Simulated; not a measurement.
# IAs4O6Rb, PBE: a self-consistent calculation at fixed positions

Program: an electronic-structure code (development build), plane waves with its own PAW datasets. The cell is a known structure type with other elements put in, at an estimated volume. It was generated, and needn't be a real material.

## Input

Lengths are in Å, energies in eV and positions fractional. Keys for the starting density, mixing and convergence are left out.

```yaml
crystal:
  lattice:
    - [2.702362, 4.680629, 0.0]
    - [-2.702362, 4.680629, 0.0]
    - [0.0, 0.0, 9.383814]
  atoms:
    - { symbol: I, position: [0.0, 0.0, 0.0] }
    - { symbol: As, position: [0.3333, 0.3334, 0.21503] }
    - { symbol: As, position: [0.6666, 0.6667, 0.21503] }
    - { symbol: As, position: [0.3333, 0.3334, 0.78497] }
    - { symbol: As, position: [0.6667, 0.6667, 0.78497] }
    - { symbol: O, position: [0.5, 0.5, 0.3209] }
    - { symbol: O, position: [0.5, 0.0, 0.3209] }
    - { symbol: O, position: [0.0, 0.5, 0.3209] }
    - { symbol: O, position: [0.0, 0.5, 0.6791] }
    - { symbol: O, position: [0.5, 0.0, 0.6791] }
    - { symbol: O, position: [0.5, 0.5, 0.6791] }
    - { symbol: Rb, position: [0.0, 0.0, 0.5] }
kpoints:
  mp_grid: { grid: [4, 4, 2], shift: [0.0, 0.0, 0.5] }
magnetization:
  spin_polarized: false
scf:
  occupations: { method: fermi_dirac }
  lower_state_search: "off"
hamiltonian:
  pseudopotentials: { kind: paw }
  xc: pbe
basis:
  ecutwfc: 420
```

## Result

- Free energy: -33609.9603 eV per cell, -2800.8300 eV per atom (its zero depends on the PAW datasets)
- Energy extrapolated to zero smearing: -33609.9603 eV per cell
- Valence electrons: 122
- k-points at the start of the run: 10
- Spin: not polarised

Electrons near each atom are the smooth valence density's integral over a sphere (radii in Å: I 1.40, As 1.40, O 0.95, Rb 1.40). The spheres may overlap, only waves up to 11 Å⁻¹ are summed, and the values aren't ionic charges.

| Atom | Electrons |
|---|---|
| I 1 | 15.10 |
| As 2 | 14.72 |
| As 3 | 14.72 |
| As 4 | 14.72 |
| As 5 | 14.72 |
| O 6 | 5.72 |
| O 7 | 5.72 |
| O 8 | 5.72 |
| O 9 | 5.72 |
| O 10 | 5.72 |
| O 11 | 5.72 |
| Rb 12 | 7.43 |

Long-wave Fourier components of the smooth valence density, as the integral over the cell of the density times exp(-iG·r), in electrons:

| h k l | d, Å | Re | Im |
|---|---|---|---|
| 0 0 1 | 9.384 | 5.12 | 0.00 |
| 0 0 2 | 4.692 | -44.3 | 0.00 |
| 1 1 0 | 4.681 | -15.4 | 0.00 |
| 1 0 0 | 4.681 | -15.4 | 0.00 |
| 0 1 0 | 4.681 | -15.4 | 0.01 |
| 1 1 1 | 4.189 | 6.22 | -0.01 |
| 1 1 -1 | 4.189 | 6.23 | 0.01 |
| 1 0 1 | 4.189 | 6.22 | 0.01 |
| 1 0 -1 | 4.189 | 6.23 | -0.01 |
| 0 1 1 | 4.189 | 6.23 | 0.00 |
| 0 1 -1 | 4.189 | 6.23 | 0.00 |
| 1 0 2 | 3.314 | 40.4 | 0.01 |
| 1 0 -2 | 3.314 | 40.4 | 0.00 |
| 1 1 2 | 3.314 | 40.4 | -0.01 |

This state isn't known to be the ground state.
